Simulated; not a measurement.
# W2Te4, r2SCAN: a self-consistent calculation at fixed positions

Program: an electronic-structure code (development build), plane waves with its own PAW datasets. The cell is a known structure type with other elements put in, at an estimated volume. It was generated, and needn't be a real material.

## Input

Lengths are in Å, energies in eV and positions fractional. Keys for the starting density, mixing and convergence are left out.

```yaml
crystal:
  lattice:
    - [1.764921, 3.056929, 0.0]
    - [-1.764921, 3.056929, 0.0]
    - [0.0, 0.0, 13.915516]
  atoms:
    - { symbol: W, position: [0.33333, 0.33334, 0.25] }
    - { symbol: W, position: [0.66666, 0.66667, 0.75] }
    - { symbol: Te, position: [0.33333, 0.33334, 0.621] }
    - { symbol: Te, position: [0.66666, 0.66667, 0.121] }
    - { symbol: Te, position: [0.33333, 0.33334, 0.879] }
    - { symbol: Te, position: [0.66667, 0.66667, 0.379] }
kpoints:
  mp_grid: { grid: [6, 6, 2], shift: [0.0, 0.0, 0.5] }
magnetization:
  spin_polarized: false
scf:
  occupations: { method: fermi_dirac }
  lower_state_search: "off"
hamiltonian:
  pseudopotentials: { kind: paw }
  xc: r2scan
basis:
  ecutwfc: 500
```

## Result

- Free energy: -48774.3205 eV per cell, -8129.0534 eV per atom (its zero depends on the PAW datasets)
- Energy extrapolated to zero smearing: -48774.3198 eV per cell
- Valence electrons: 92
- k-points at the start of the run: 7
- Spin: not polarised

Electrons near each atom are the smooth valence density's integral over a sphere (radii in Å: W 1.40, Te 1.40). The spheres may overlap, only waves up to 11 Å⁻¹ are summed, and the values aren't ionic charges.

| Atom | Electrons |
|---|---|
| W 1 | 12.44 |
| W 2 | 12.44 |
| Te 3 | 14.28 |
| Te 4 | 14.28 |
| Te 5 | 14.28 |
| Te 6 | 14.28 |

Long-wave Fourier components of the smooth valence density, as the integral over the cell of the density times exp(-iG·r), in electrons:

| h k l | d, Å | Re | Im |
|---|---|---|---|
| 0 0 2 | 6.958 | -21.6 | 0.00 |
| 0 0 4 | 3.479 | -24.9 | 0.00 |
| 0 1 0 | 3.057 | -26.7 | 0.00 |
| 1 1 0 | 3.057 | -26.7 | 0.00 |
| 1 0 0 | 3.057 | -26.7 | 0.00 |
| 0 1 1 | 2.986 | 9.68 | 0.00 |
| 0 1 -1 | 2.986 | -9.68 | 0.00 |
| 1 1 1 | 2.986 | -9.68 | 0.00 |
| 1 1 -1 | 2.986 | 9.68 | 0.00 |
| 1 0 1 | 2.986 | 9.68 | 0.00 |
| 1 0 -1 | 2.986 | -9.68 | 0.00 |
| 0 1 2 | 2.799 | 5.76 | 0.00 |
| 0 1 -2 | 2.799 | 5.76 | 0.00 |
| 1 0 2 | 2.799 | 5.76 | 0.00 |

This state isn't known to be the ground state.
